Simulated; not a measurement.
# ZnRu2S4, PBE with spin-orbit coupling: a self-consistent calculation at fixed positions

Program: an electronic-structure code (development build), plane waves with its own PAW datasets. The cell is a known structure type with other elements put in, at an estimated volume. It was generated, and needn't be a real material.

## Input

Lengths are in Å, energies in eV and positions fractional. Keys for the starting density, mixing and convergence are left out.

```yaml
crystal:
  lattice:
    - [0.0, 5.28349, 0.0]
    - [5.28349, 0.0, 0.0]
    - [2.641745, 2.641745, -4.908605]
  atoms:
    - { symbol: Zn, position: [0.0, 0.0, 0.0] }
    - { symbol: Ru, position: [0.5, 0.5, 0.0], spin: 2, spin_axis: [0.42825, 0.42825, -0.79574] }
    - { symbol: Ru, position: [0.75, 0.25, 0.5], spin: 2, spin_axis: [0.42825, 0.42825, -0.79574] }
    - { symbol: S, position: [0.4049, 0.4092, 0.7252] }
    - { symbol: S, position: [0.5908, 0.1301, 0.2748] }
    - { symbol: S, position: [0.8699, 0.8656, 0.7252] }
    - { symbol: S, position: [0.1344, 0.5951, 0.2748] }
kpoints:
  mp_grid: { grid: [4, 4, 4], shift: [0.0, 0.0, 0.0] }
magnetization:
  noncollinear: true
  spin_orbit: true
scf:
  occupations: { method: fermi_dirac, width: 0.0269 }
hamiltonian:
  pseudopotentials: { kind: paw_fr }
  xc: pbe
basis:
  ecutwfc: 420
```

## Result

- Free energy: -18689.1201 eV per cell, -2669.8743 eV per atom (its zero depends on the PAW datasets)
- Energy extrapolated to zero smearing: -18689.1145 eV per cell
- Valence electrons: 68
- k-points at the start of the run: 64
- Spin: spinor wavefunctions, with every site's spin moment under 0.01 μB

Electrons near each atom are the smooth valence density's integral over a sphere (radii in Å: Zn 1.40, Ru 1.40, S 1.32). The spheres may overlap, only waves up to 11 Å⁻¹ are summed, and the values aren't ionic charges.

| Atom | Electrons |
|---|---|
| Zn 1 | 11.25 |
| Ru 2 | 15.71 |
| Ru 3 | 15.69 |
| S 4 | 5.63 |
| S 5 | 5.63 |
| S 6 | 5.63 |
| S 7 | 5.63 |

Long-wave Fourier components of the smooth valence density, as its integral over the cell times exp(-iG·r), in electrons:

| h k l | d, Å | Re | Im |
|---|---|---|---|
| 0 0 1 | 4.909 | 7.48 | 0.00 |
| 0 1 0 | 4.652 | -4.02 | -12.5 |
| 0 1 1 | 4.652 | -4.02 | 12.5 |
| 1 0 0 | 4.652 | -4.02 | 12.5 |
| 1 0 1 | 4.652 | -4.02 | -12.5 |
| 1 1 1 | 3.736 | 9.45 | 0.00 |
| 1 -1 0 | 3.736 | 9.45 | 0.00 |
| 1 1 0 | 2.973 | 27.4 | 9.96 |
| 1 1 2 | 2.973 | 27.4 | -9.96 |
| 1 -1 1 | 2.973 | 27.4 | 9.96 |
| 1 -1 -1 | 2.973 | 27.4 | -9.96 |
| 0 1 2 | 2.782 | 0.06 | -8.96 |
| 0 1 -1 | 2.782 | 0.06 | 8.96 |
| 1 0 2 | 2.782 | 0.06 | 8.96 |

This state isn't known to be the ground state.
